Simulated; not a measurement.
# AgSbLi2, r2SCAN: a self-consistent calculation at fixed positions

Program: an electronic-structure code (development build), plane waves with its own PAW datasets. The cell is strained, with displaced atoms. It was generated, and needn't be a real material.

## Input

Lengths are in Å, energies in eV and positions fractional. Keys for the starting density, mixing and convergence are left out.

```yaml
crystal:
  lattice:
    - [-0.03347, 3.312881, 3.322738]
    - [3.287884, -0.034063, 3.323331]
    - [3.250635, 3.276226, 0.003186]
  atoms:
    - { symbol: Ag, position: [0.793064, 0.753651, 0.740762] }
    - { symbol: Sb, position: [0.985885, 0.979192, 0.052609] }
    - { symbol: Li, position: [0.275187, 0.268915, 0.246219] }
    - { symbol: Li, position: [0.484155, 0.466783, 0.529528] }
kpoints:
  mp_grid: { grid: [5, 5, 5], shift: [0.5, 0.0, 0.5] }
magnetization:
  spin_polarized: false
scf:
  occupations: { method: gaussian, width: 0.0226 }
  lower_state_search: "off"
hamiltonian:
  pseudopotentials: { kind: paw }
  xc: r2scan
basis:
  ecutwfc: 500
```

## Result

- Free energy: -14515.1351 eV per cell, -3628.7838 eV per atom (its zero depends on the PAW datasets)
- Energy extrapolated to zero smearing: -14515.1351 eV per cell
- Valence electrons: 40
- k-points at the start of the run: 63
- Spin: not polarised

Electrons near each atom are the smooth valence density's integral over a sphere (radii in Å: Ag 1.40, Sb 1.40, Li 1.40). The spheres may overlap, only waves up to 11 Å⁻¹ are summed, and the values aren't ionic charges.

| Atom | Electrons |
|---|---|
| Ag 1 | 18.16 |
| Sb 2 | 13.25 |
| Li 3 | 2.69 |
| Li 4 | 2.58 |

Long-wave Fourier components of the smooth valence density, as the integral over the cell of the density times exp(-iG·r), in electrons:

| h k l | d, Å | Re | Im |
|---|---|---|---|
| 0 1 0 | 3.845 | 8.66 | 13.6 |
| 1 0 0 | 3.845 | 12.2 | 12.8 |
| 1 1 1 | 3.793 | 5.61 | -13.6 |
| 0 0 1 | 3.788 | 7.20 | 9.41 |
| 1 1 0 | 3.321 | -3.56 | 7.18 |
| 1 0 1 | 3.311 | -3.86 | 0.64 |
| 0 1 1 | 3.285 | -4.06 | -2.15 |
| 1 -1 0 | 2.357 | 20.0 | -3.03 |
| 2 1 1 | 2.346 | 18.8 | -5.37 |
| 0 1 -1 | 2.344 | 19.4 | 2.63 |
| 1 2 1 | 2.337 | 19.7 | -2.51 |
| 1 0 -1 | 2.334 | 18.9 | -0.33 |
| 1 1 2 | 2.308 | 19.2 | -5.13 |
| 2 0 1 | 2.008 | 0.79 | -6.92 |

This state isn't known to be the ground state.
